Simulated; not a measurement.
# BaEu2AgO5, r2SCAN +U: a self-consistent calculation at fixed positions

Program: an electronic-structure code (development build), plane waves with its own PAW datasets. The cell is disordered. It was generated, and needn't be a real material.

## Input

Lengths are in Å, energies in eV and positions fractional. Keys for the starting density, mixing and convergence are left out.

```yaml
crystal:
  lattice:
    - [4.97112, -0.656869, -0.84343]
    - [-0.73402, 5.18279, 0.258725]
    - [0.568791, 0.143018, 5.458041]
  atoms:
    - { symbol: Ba, position: [0.299173, 0.58957, 0.475842] }
    - { symbol: Eu, position: [0.892639, 0.03396, 0.971573] }
    - { symbol: Eu, position: [0.509289, 0.395182, 0.006228] }
    - { symbol: Ag, position: [0.726045, 0.235217, 0.48517] }
    - { symbol: O, position: [0.916452, 0.921094, 0.549606] }
    - { symbol: O, position: [0.028768, 0.719599, 0.768087] }
    - { symbol: O, position: [0.229326, 0.0442, 0.390342] }
    - { symbol: O, position: [0.775009, 0.731288, 0.320166] }
    - { symbol: O, position: [0.097032, 0.547204, 0.011995] }
kpoints:
  mp_grid: { grid: [4, 4, 4], shift: [0.5, 0.5, 0.0] }
magnetization:
  spin_polarized: false
scf:
  occupations: { method: fermi_dirac }
hamiltonian:
  pseudopotentials: { kind: paw }
  xc: r2scan
  hubbard:
    projectors: all-electron-ortho-atomic
    sites: [{ species: Eu, l: f, u_eff: 4.81 }]
basis:
  ecutwfc: 500
```

## Result

- Free energy: -33947.3152 eV per cell, -3771.9239 eV per atom (its zero depends on the PAW datasets)
- Energy extrapolated to zero smearing: -33947.1839 eV per cell
- Valence electrons: 93
- k-points at the start of the run: 32
- Spin: not polarised

Electrons near each atom are the smooth valence density's integral over a sphere (radii in Å: Ba 1.40, Eu 1.40, Ag 1.40, O 0.95). The spheres may overlap, only waves up to 11 Å⁻¹ are summed, and the values aren't ionic charges.

| Atom | Electrons |
|---|---|
| Ba 1 | 7.53 |
| Eu 2 | 14.74 |
| Eu 3 | 14.78 |
| Ag 4 | 18.20 |
| O 5 | 5.58 |
| O 6 | 5.60 |
| O 7 | 5.51 |
| O 8 | 5.61 |
| O 9 | 5.61 |

Eigenvalues of the Hubbard occupation matrices (for one spin):

- Eu 2 4f: 0.01 0.02 0.02 0.05 1.00 1.00 1.00
- Eu 3 4f: 0.00 0.01 0.01 0.14 1.00 1.00 1.00

Long-wave Fourier components of the smooth valence density, as its integral over the cell times exp(-iG·r), in electrons:

| h k l | d, Å | Re | Im |
|---|---|---|---|
| 0 0 1 | 5.472 | -1.90 | -2.62 |
| 0 1 0 | 5.037 | 1.59 | -10.3 |
| 1 0 0 | 4.885 | 8.59 | 17.3 |
| 1 -1 0 | 4.104 | 5.32 | -3.50 |
| 0 1 1 | 3.790 | -10.3 | 2.40 |
| 1 0 -1 | 3.743 | 0.36 | -12.7 |
| 0 1 -1 | 3.628 | -5.27 | 0.31 |
| 1 0 1 | 3.552 | 1.34 | 1.26 |
| 1 -1 -1 | 3.417 | 17.4 | 5.79 |
| 1 -1 1 | 3.164 | 14.9 | -0.17 |
| 1 1 0 | 3.112 | 26.5 | 22.9 |
| 0 0 2 | 2.736 | 32.6 | 10.5 |
| 1 1 -1 | 2.713 | 6.50 | 2.96 |
| 1 1 1 | 2.698 | -8.24 | 12.5 |

This state isn't known to be the ground state.
